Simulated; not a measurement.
# Se4Cs2Pd3, a composed functional: a self-consistent calculation at fixed positions

Program: an electronic-structure code (development build), plane waves with its own PAW datasets. The cell is a known structure type with other elements put in, at an estimated volume. It was generated, and needn't be a real material.

## Input

Lengths are in Å, energies in eV and positions fractional. Keys for the starting density, mixing and convergence are left out.

```yaml
crystal:
  lattice:
    - [3.267997, 0.0, 5.53029]
    - [3.2693, -7.304475, 0.0]
    - [3.270602, 0.0, -5.53029]
  atoms:
    - { symbol: Se, position: [0.557, 0.214, 0.22] }
    - { symbol: Se, position: [0.229, 0.214, 0.566] }
    - { symbol: Se, position: [0.443, 0.786, 0.78] }
    - { symbol: Se, position: [0.771, 0.786, 0.434] }
    - { symbol: Cs, position: [0.163, 0.674, 0.163] }
    - { symbol: Cs, position: [0.837, 0.326, 0.837] }
    - { symbol: Pd, position: [0.5, 0.0, 0.5] }
    - { symbol: Pd, position: [0.0, 0.0, 0.5] }
    - { symbol: Pd, position: [0.5, 0.0, 0.0] }
kpoints:
  mp_grid: { grid: [2, 2, 2], shift: [0, 0, 0] }
magnetization:
  spin_polarized: false
scf:
  occupations: { method: fermi_dirac }
hamiltonian:
  pseudopotentials: { kind: paw }
  xc:
    exchange: hjs_pbesol
    correlation: pbesol
    exx: { coeff: 0.234, omega: 0.219 }
basis:
  ecutwfc: 420
```

## Result

The hybrid ran on the mesh above. Its free energy and density were then corrected to a 4×3×4 mesh, by adding the change that a PBEsol run showed between the two meshes.

- Free energy: -53758.5445 eV per cell, -5973.1716 eV per atom (its zero depends on the PAW datasets)
- Valence electrons: 136
- k-points at the start of the run: 6
- Spin: not polarised

Electrons near each atom are the smooth valence density's integral over a sphere (radii in Å: Se 1.40, Cs 1.40, Pd 1.40). The spheres may overlap, only waves up to 11 Å⁻¹ are summed, and the values aren't ionic charges.

| Atom | Electrons |
|---|---|
| Se 1 | 15.19 |
| Se 2 | 15.19 |
| Se 3 | 15.19 |
| Se 4 | 15.19 |
| Cs 5 | 6.70 |
| Cs 6 | 6.70 |
| Pd 7 | 17.52 |
| Pd 8 | 17.47 |
| Pd 9 | 17.55 |

Long-wave Fourier components of the smooth valence density, as its integral over the cell times exp(-iG·r), in electrons:

| h k l | d, Å | Re | Im |
|---|---|---|---|
| 0 1 0 | 7.304 | 56.6 | 0.00 |
| 1 0 -1 | 5.530 | -32.7 | 0.00 |
| 0 0 1 | 5.253 | -29.5 | 0.00 |
| 0 1 1 | 5.253 | -29.5 | 0.00 |
| 1 0 0 | 5.252 | -31.7 | 0.00 |
| 1 1 0 | 5.252 | -31.7 | 0.00 |
| 1 1 -1 | 4.409 | -25.3 | 0.00 |
| 1 -1 -1 | 4.409 | -25.3 | 0.00 |
| 0 1 -1 | 3.683 | -11.8 | 0.00 |
| 0 2 1 | 3.683 | -11.8 | 0.00 |
| 1 -1 0 | 3.683 | -10.8 | 0.00 |
| 1 2 0 | 3.683 | -10.8 | 0.00 |
| 0 2 0 | 3.652 | -8.78 | 0.00 |
| 1 1 1 | 3.269 | 40.3 | 0.00 |

This state isn't known to be the ground state.
